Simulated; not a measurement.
# Mn2S4Sc4, a composed functional: a self-consistent calculation at fixed positions

Program: an electronic-structure code (development build), plane waves with its own PAW datasets. The cell is a known structure type with other elements put in, at an estimated volume. It was generated, and needn't be a real material.

## Input

Lengths are in Å, energies in eV and positions fractional. Keys for the starting density, mixing and convergence are left out.

```yaml
crystal:
  lattice:
    - [0.0, 0.0, 5.607293]
    - [6.63451, 0.0, 0.0]
    - [3.317255, 6.023863, -2.803647]
  atoms:
    - { symbol: Mn, position: [0.25, 0.0, 0.0] }
    - { symbol: Mn, position: [0.75, 0.0, 0.0] }
    - { symbol: S, position: [0.9047, 0.2732, 0.8094] }
    - { symbol: S, position: [0.0953, 0.7268, 0.1906] }
    - { symbol: S, position: [0.5953, 0.0826, 0.1906] }
    - { symbol: S, position: [0.4047, 0.9174, 0.8094] }
    - { symbol: Sc, position: [0.1504, 0.1924, 0.3008] }
    - { symbol: Sc, position: [0.8496, 0.8076, 0.6992] }
    - { symbol: Sc, position: [0.3496, 0.4932, 0.6992] }
    - { symbol: Sc, position: [0.6504, 0.5068, 0.3008] }
kpoints:
  mp_grid: { grid: [2, 2, 2], shift: [0, 0, 0] }
magnetization:
  spin_polarized: false
scf:
  occupations: { method: fermi_dirac }
hamiltonian:
  pseudopotentials: { kind: paw }
  xc: { preset: r2scan0, exx: 0.112 }
basis:
  ecutwfc: 500
```

## Result

The hybrid ran on the mesh above. Its free energy and density were then corrected to a 4×3×3 mesh, by adding the change that an r2SCAN run showed between the two meshes.

- Free energy: -19991.7162 eV per cell, -1999.1716 eV per atom (its zero depends on the PAW datasets)
- Valence electrons: 98
- k-points at the start of the run: 5
- Spin: not polarised

Electrons near each atom are the smooth valence density's integral over a sphere (radii in Å: Mn 1.40, S 1.32, Sc 1.40). The spheres may overlap, only waves up to 11 Å⁻¹ are summed, and the values aren't ionic charges.

| Atom | Electrons |
|---|---|
| Mn 1 | 15.41 |
| Mn 2 | 15.41 |
| S 3 | 5.52 |
| S 4 | 5.52 |
| S 5 | 5.52 |
| S 6 | 5.52 |
| Sc 7 | 9.18 |
| Sc 8 | 9.18 |
| Sc 9 | 9.18 |
| Sc 10 | 9.18 |

Long-wave Fourier components of the smooth valence density, as its integral over the cell times exp(-iG·r), in electrons:

| h k l | d, Å | Re | Im |
|---|---|---|---|
| 0 0 1 | 6.024 | 22.8 | 0.00 |
| 0 1 0 | 5.812 | 22.2 | 0.00 |
| 0 1 1 | 5.812 | 22.2 | 0.00 |
| 1 1 1 | 3.490 | -11.1 | 0.00 |
| 1 1 -1 | 3.490 | 11.1 | 0.00 |
| 1 -1 0 | 3.490 | 11.1 | 0.00 |
| 1 -1 -2 | 3.490 | -11.1 | 0.00 |
| 0 1 -1 | 3.436 | 35.9 | 0.00 |
| 0 1 2 | 3.436 | 35.9 | 0.00 |
| 0 2 1 | 3.317 | 4.34 | 0.00 |
| 0 0 2 | 3.012 | -6.98 | 0.00 |
| 0 2 0 | 2.906 | 21.1 | 0.00 |
| 0 2 2 | 2.906 | 21.1 | 0.00 |
| 2 0 -1 | 2.804 | 12.2 | 0.00 |

This state isn't known to be the ground state.
